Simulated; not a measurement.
# Bi2O9SrTa2, a composed functional: a self-consistent calculation at fixed positions

Program: an electronic-structure code (development build), plane waves with its own PAW datasets. The cell is strained, with displaced atoms. It was generated, and needn't be a real material.

## Input

Lengths are in Å, energies in eV and positions fractional. Keys for the starting density, mixing and convergence are left out.

```yaml
crystal:
  lattice:
    - [-2.05948749, 2.0042434, 11.95169022]
    - [2.06769064, -1.90617382, 11.93765373]
    - [2.0068472, 1.85353352, -11.93637246]
  atoms:
    - { symbol: Bi, position: [0.19818265, 0.19937655, 0.99858501] }
    - { symbol: Bi, position: [0.79644572, 0.79717252, 0.99146944] }
    - { symbol: O, position: [0.49958689, 0.50600704, 0.0066361] }
    - { symbol: O, position: [0.3578617, 0.34123091, 0.00292842] }
    - { symbol: O, position: [0.65095854, 0.64591872, 0.99585912] }
    - { symbol: Sr, position: [0.99941462, 0.99250707, 0.99163852] }
    - { symbol: O, position: [0.75133595, 0.24612804, 0.49811525] }
    - { symbol: O, position: [0.24516045, 0.74537334, 0.48746415] }
    - { symbol: O, position: [0.56346624, 0.06827677, 0.48266012] }
    - { symbol: O, position: [0.08136952, 0.57469756, 0.5028875] }
    - { symbol: O, position: [0.43491785, 0.93313831, 0.51899485] }
    - { symbol: O, position: [0.91740183, 0.4164109, 0.48490008] }
    - { symbol: Ta, position: [0.41682824, 0.41123264, 4.254e-05] }
    - { symbol: Ta, position: [0.59429105, 0.58287369, 0.00365512] }
kpoints:
  mp_grid: { grid: [5, 5, 6], shift: [0.0, 0.0, 0.5] }
magnetization:
  spin_polarized: false
scf:
  occupations: { method: fermi_dirac }
  lower_state_search: "off"
hamiltonian:
  pseudopotentials: { kind: paw }
  xc: { exchange: r2scan, correlation: pbesol }
basis:
  ecutwfc: 500
```

## Result

- Free energy: -53463.2204 eV per cell, -3818.8015 eV per atom (its zero depends on the PAW datasets)
- Energy extrapolated to zero smearing: -53463.2153 eV per cell
- Valence electrons: 120
- k-points at the start of the run: 75
- Spin: not polarised

Electrons near each atom are the smooth valence density's integral over a sphere (radii in Å: Bi 1.40, O 0.95, Sr 1.40, Ta 1.40). The spheres may overlap, only waves up to 11 Å⁻¹ are summed, and the values aren't ionic charges.

| Atom | Electrons |
|---|---|
| Bi 1 | 12.49 |
| Bi 2 | 12.49 |
| O 3 | 5.85 |
| O 4 | 6.12 |
| O 5 | 6.24 |
| Sr 6 | 8.07 |
| O 7 | 5.71 |
| O 8 | 5.71 |
| O 9 | 5.80 |
| O 10 | 5.90 |
| O 11 | 5.81 |
| O 12 | 5.90 |
| Ta 13 | 13.07 |
| Ta 14 | 13.29 |

Long-wave Fourier components of the smooth valence density, as the integral over the cell of the density times exp(-iG·r), in electrons:

| h k l | d, Å | Re | Im |
|---|---|---|---|
| 1 1 -1 | 11.944 | 2.34 | 0.11 |
| 2 2 -2 | 5.972 | 3.81 | -0.24 |
| 0 1 0 | 4.016 | -13.2 | -0.26 |
| 1 0 -1 | 4.015 | -13.3 | 0.31 |
| 3 3 -3 | 3.982 | -20.1 | 0.73 |
| 1 0 0 | 3.812 | -13.7 | 0.74 |
| 0 1 -1 | 3.803 | -12.5 | -0.92 |
| 1 2 -1 | 3.628 | -3.12 | 0.78 |
| 2 1 -2 | 3.625 | -4.79 | -0.42 |
| 2 1 -1 | 3.482 | -4.87 | -0.47 |
| 1 2 -2 | 3.460 | -2.79 | 0.67 |
| 2 3 -2 | 3.101 | 28.8 | 0.56 |
| 3 2 -3 | 3.099 | 28.2 | -1.75 |
| 3 2 -2 | 3.013 | 26.5 | -0.27 |

This state isn't known to be the ground state.
